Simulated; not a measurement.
# Se8Cr6, r2SCAN: a self-consistent calculation at fixed positions

Program: an electronic-structure code (development build), plane waves with its own PAW datasets. The cell is a slab in vacuum. It was generated, and needn't be a real material.

## Input

Lengths are in Å, energies in eV and positions fractional. Keys for the starting density, mixing and convergence are left out.

```yaml
crystal:
  lattice:
    - [11.304764, 0.0, 0.0]
    - [0.503698, 3.653495, 0.0]
    - [0.0, 0.0, 22.47639876]
  atoms:
    - { symbol: Se, position: [0.907329, 0.131771, 0.4641796] }
    - { symbol: Se, position: [0.420041, 0.34836, 0.60829812] }
    - { symbol: Se, position: [0.609283, 0.169381, 0.39235226] }
    - { symbol: Se, position: [0.110637, 0.426545, 0.53985459] }
    - { symbol: Cr, position: [0.371196, 0.335834, 0.40099725] }
    - { symbol: Cr, position: [0.8894, 0.562841, 0.53128762] }
    - { symbol: Cr, position: [0.107597, 0.967715, 0.45130964] }
    - { symbol: Cr, position: [0.629787, 0.141935, 0.60147873] }
    - { symbol: Se, position: [0.150704, 0.357065, 0.37817446] }
    - { symbol: Se, position: [0.653353, 0.751294, 0.52687541] }
    - { symbol: Se, position: [0.341522, 0.752707, 0.47620271] }
    - { symbol: Se, position: [0.884097, 0.025384, 0.62182554] }
    - { symbol: Cr, position: [0.769299, 0.636661, 0.43472041] }
    - { symbol: Cr, position: [0.270612, 0.918405, 0.57380471] }
kpoints:
  mp_grid: { grid: [2, 5, 1], shift: [0.0, 0.5, 0.0] }
magnetization:
  spin_polarized: false
scf:
  occupations: { method: gaussian, width: 0.0601 }
  lower_state_search: "off"
hamiltonian:
  pseudopotentials: { kind: paw }
  xc: r2scan
efield:
  axis: 3
  dipole_correction: true
  amplitude: 0.261
basis:
  ecutwfc: 500
```

## Result

- Free energy: -64113.1915 eV per cell, -4579.5137 eV per atom (its zero depends on the PAW datasets)
- Energy extrapolated to zero smearing: -64113.1726 eV per cell
- Valence electrons: 212
- k-points at the start of the run: 6
- Spin: not polarised

Electrons near each atom are the smooth valence density's integral over a sphere (radii in Å: Se 1.40, Cr 1.40). The spheres may overlap, only waves up to 11 Å⁻¹ are summed, and the values aren't ionic charges.

| Atom | Electrons |
|---|---|
| Se 1 | 15.57 |
| Se 2 | 15.03 |
| Se 3 | 14.90 |
| Se 4 | 15.11 |
| Cr 5 | 13.05 |
| Cr 6 | 13.51 |
| Cr 7 | 13.39 |
| Cr 8 | 13.15 |
| Se 9 | 15.10 |
| Se 10 | 15.18 |
| Se 11 | 15.16 |
| Se 12 | 14.83 |
| Cr 13 | 13.24 |
| Cr 14 | 13.08 |

Long-wave Fourier components of the smooth valence density, as its integral over the cell times exp(-iG·r), in electrons:

| h k l | d, Å | Re | Im |
|---|---|---|---|
| 0 0 1 | 22.476 | -184 | 0.03 |
| 0 0 2 | 11.238 | 114 | 0.32 |
| 1 0 0 | 11.199 | 4.87 | -1.26 |
| 1 0 1 | 10.024 | -16.2 | -1.38 |
| 1 0 -1 | 10.024 | 1.96 | 2.70 |
| 1 0 2 | 7.933 | 24.6 | 4.80 |
| 1 0 -2 | 7.933 | 1.59 | -3.01 |
| 0 0 3 | 7.492 | -33.1 | -1.19 |
| 1 0 3 | 6.227 | -25.9 | -8.06 |
| 1 0 -3 | 6.227 | -15.1 | 2.50 |
| 0 0 4 | 5.619 | -25.9 | 2.36 |
| 2 0 0 | 5.599 | -15.0 | 3.56 |
| 2 0 1 | 5.433 | -2.64 | 1.90 |
| 2 0 -1 | 5.433 | 31.1 | -9.47 |

This state isn't known to be the ground state.
